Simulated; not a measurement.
# RbO8AuCl2, BLYP: a self-consistent calculation at fixed positions

Program: an electronic-structure code (development build), plane waves with its own PAW datasets. The cell is a known structure type with other elements put in, then strained and with its atoms displaced. It was generated, and needn't be a real material.

## Input

Lengths are in Å, energies in eV and positions fractional. Keys for the starting density, mixing and convergence are left out.

```yaml
crystal:
  lattice:
    - [-0.085873, 5.171076, 0.090899]
    - [5.495906, -2.674151, -0.013427]
    - [3.289979, -0.169218, -6.515667]
  atoms:
    - { symbol: Rb, position: [0.53516, 0.012485, 0.498355] }
    - { symbol: O, position: [0.700552, 0.368314, 0.081656] }
    - { symbol: O, position: [0.3139, 0.62794, 0.952407] }
    - { symbol: Au, position: [0.006608, 0.987866, 0.013384] }
    - { symbol: O, position: [0.394014, 0.238724, 0.80272] }
    - { symbol: O, position: [0.170699, 0.785623, 0.197385] }
    - { symbol: O, position: [0.605189, 0.765183, 0.202257] }
    - { symbol: O, position: [0.860002, 0.227508, 0.796191] }
    - { symbol: Cl, position: [0.69675, 0.401368, 0.838743] }
    - { symbol: Cl, position: [0.333124, 0.612427, 0.152745] }
    - { symbol: O, position: [0.854981, 0.698777, 0.655484] }
    - { symbol: O, position: [0.11674, 0.268017, 0.332909] }
kpoints:
  mp_grid: { grid: [4, 4, 3], shift: [0.5, 0.5, 0.0] }
magnetization:
  spin_polarized: false
scf:
  occupations: { method: methfessel_paxton, width: 0.0216 }
  lower_state_search: "off"
hamiltonian:
  pseudopotentials: { kind: paw }
  xc: blyp
basis:
  ecutwfc: 420
```

## Result

- Free energy: -23155.0798 eV per cell, -1929.5900 eV per atom (its zero depends on the PAW datasets)
- Energy extrapolated to zero smearing: -23155.0797 eV per cell
- Valence electrons: 90
- k-points at the start of the run: 24
- Spin: not polarised

Electrons near each atom are the smooth valence density's integral over a sphere (radii in Å: Rb 1.40, O 0.95, Au 1.40, Cl 1.28). The spheres may overlap, only waves up to 11 Å⁻¹ are summed, and the values aren't ionic charges.

| Atom | Electrons |
|---|---|
| Rb 1 | 7.46 |
| O 2 | 5.55 |
| O 3 | 5.92 |
| Au 4 | 18.23 |
| O 5 | 5.87 |
| O 6 | 5.74 |
| O 7 | 6.01 |
| O 8 | 5.63 |
| Cl 9 | 8.19 |
| Cl 10 | 9.09 |
| O 11 | 5.67 |
| O 12 | 5.50 |

Long-wave Fourier components of the smooth valence density, as its integral over the cell times exp(-iG·r), in electrons:

| h k l | d, Å | Re | Im |
|---|---|---|---|
| 0 0 1 | 6.532 | 26.9 | -2.68 |
| 0 1 1 | 5.164 | 13.6 | -0.36 |
| 0 1 0 | 4.882 | 7.19 | 0.41 |
| 1 -1 0 | 4.592 | 6.18 | -0.14 |
| 1 0 0 | 4.541 | 6.41 | 1.26 |
| 1 -1 -1 | 4.272 | -0.63 | -0.88 |
| 1 0 1 | 4.080 | -1.17 | -3.23 |
| 0 1 2 | 3.538 | 33.4 | 1.94 |
| 1 0 -1 | 3.455 | 18.8 | -2.37 |
| 1 -1 1 | 3.392 | 19.6 | -1.83 |
| 0 1 -1 | 3.274 | -9.76 | 3.53 |
| 0 0 2 | 3.266 | 1.35 | -3.90 |
| 1 -1 -2 | 3.028 | 10.5 | 0.61 |
| 1 -2 -1 | 3.019 | 29.1 | -1.27 |

This state isn't known to be the ground state.
